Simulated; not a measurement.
# NTh, BLYP: a self-consistent calculation at fixed positions

Program: an electronic-structure code (development build), plane waves with its own PAW datasets. The cell is a known structure type with other elements put in, then strained and with its atoms displaced. It was generated, and needn't be a real material.

## Input

Lengths are in Å, energies in eV and positions fractional. Keys for the starting density, mixing and convergence are left out.

```yaml
crystal:
  lattice:
    - [-0.04834, 2.669941, 2.684919]
    - [2.461905, 0.071424, 2.565155]
    - [2.496989, 2.58526, 0.03634]
  atoms:
    - { symbol: "N", position: [0.569482, 0.513816, 0.406093] }
    - { symbol: Th, position: [0.014839, 0.946975, 0.061932] }
kpoints:
  mp_grid: { grid: [6, 6, 6], shift: [0.5, 0.0, 0.0] }
magnetization:
  spin_polarized: false
scf:
  occupations: { method: fermi_dirac }
  lower_state_search: "off"
hamiltonian:
  pseudopotentials: { kind: paw }
  xc: blyp
basis:
  ecutwfc: 420
```

## Result

- Free energy: -13653.1881 eV per cell, -6826.5940 eV per atom (its zero depends on the PAW datasets)
- Energy extrapolated to zero smearing: -13653.1664 eV per cell
- Valence electrons: 17
- k-points at the start of the run: 108
- Spin: not polarised

Electrons near each atom are the smooth valence density's integral over a sphere (radii in Å: N 1.02, Th 1.40). The spheres may overlap, only waves up to 11 Å⁻¹ are summed, and the values aren't ionic charges.

| Atom | Electrons |
|---|---|
| N 1 | 4.99 |
| Th 2 | 8.84 |

Long-wave Fourier components of the smooth valence density, as its integral over the cell times exp(-iG·r), in electrons:

| h k l | d, Å | Re | Im |
|---|---|---|---|
| 1 0 0 | 3.058 | 0.80 | 1.15 |
| 1 1 1 | 2.982 | 0.30 | -0.81 |
| 0 0 1 | 2.931 | 0.58 | -3.35 |
| 0 1 0 | 2.877 | -0.02 | 1.47 |
| 1 1 0 | 2.602 | 5.42 | -0.91 |
| 1 0 1 | 2.588 | 5.51 | -0.79 |
| 0 1 1 | 2.503 | 5.10 | 1.31 |
| 2 1 1 | 1.893 | 2.48 | -0.87 |
| 1 0 -1 | 1.834 | 1.45 | -1.37 |
| 1 -1 0 | 1.803 | 2.03 | -0.80 |
| 1 1 2 | 1.796 | 1.74 | 0.81 |
| 0 1 -1 | 1.783 | 1.62 | -0.78 |
| 1 2 1 | 1.775 | 2.03 | 0.06 |
| 2 1 0 | 1.605 | -0.65 | 1.04 |

This state isn't known to be the ground state.
